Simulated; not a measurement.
# CrPt, a composed functional: a self-consistent calculation at fixed positions

Program: an electronic-structure code (development build), plane waves with its own PAW datasets. The cell is a known structure type with other elements put in, at an estimated volume. It was generated, and needn't be a real material.

## Input

Lengths are in Å, energies in eV and positions fractional. Keys for the starting density, mixing and convergence are left out.

```yaml
crystal:
  lattice:
    - [2.744547, 0.0, 0.0]
    - [-1.372274, 2.37685, 0.0]
    - [0.0, 0.0, 4.251634]
  atoms:
    - { symbol: Cr, position: [0.3333, 0.6667, 0.5] }
    - { symbol: Pt, position: [0.0, 0.0, 0.0] }
kpoints:
  mp_grid: { grid: [5, 5, 3], shift: [0, 0, 0] }
magnetization:
  spin_polarized: false
scf:
  occupations: { method: fermi_dirac }
hamiltonian:
  pseudopotentials: { kind: paw }
  xc: { exchange: pbe, correlation: pbe, exx: { coeff: 0.31 } }
basis:
  ecutwfc: 420
```

## Result

The hybrid ran on the mesh above. Its free energy and density were then corrected to a 7×7×4 mesh, by adding the change that a PBE run showed between the two meshes.

- Free energy: -15897.1459 eV per cell, -7948.5729 eV per atom (its zero depends on the PAW datasets)
- Valence electrons: 32
- k-points at the start of the run: 18
- Spin: not polarised

Electrons near each atom are the smooth valence density's integral over a sphere (radii in Å: Cr 1.40, Pt 1.40). The spheres may overlap, only waves up to 11 Å⁻¹ are summed, and the values aren't ionic charges.

| Atom | Electrons |
|---|---|
| Cr 1 | 13.53 |
| Pt 2 | 17.25 |

Long-wave Fourier components of the smooth valence density, as the integral over the cell of the density times exp(-iG·r), in electrons:

| h k l | d, Å | Re | Im |
|---|---|---|---|
| 0 0 1 | 4.252 | 2.57 | 0.00 |
| 0 1 0 | 2.377 | 4.44 | 6.65 |
| 1 0 0 | 2.377 | 4.44 | -6.65 |
| 1 -1 0 | 2.377 | 4.44 | 6.64 |
| 0 0 2 | 2.126 | 14.0 | 0.00 |
| 0 1 1 | 2.075 | 10.1 | -5.82 |
| 0 1 -1 | 2.075 | 10.1 | -5.82 |
| 1 0 1 | 2.075 | 10.1 | 5.82 |
| 1 0 -1 | 2.075 | 10.1 | 5.82 |
| 1 -1 1 | 2.075 | 10.1 | -5.82 |
| 1 -1 -1 | 2.075 | 10.1 | -5.82 |
| 0 1 2 | 1.585 | 1.45 | 4.19 |
| 0 1 -2 | 1.585 | 1.45 | 4.19 |
| 1 0 2 | 1.585 | 1.45 | -4.19 |

This state isn't known to be the ground state. Spin polarisation was switched off, and a magnetic state may lie much lower.
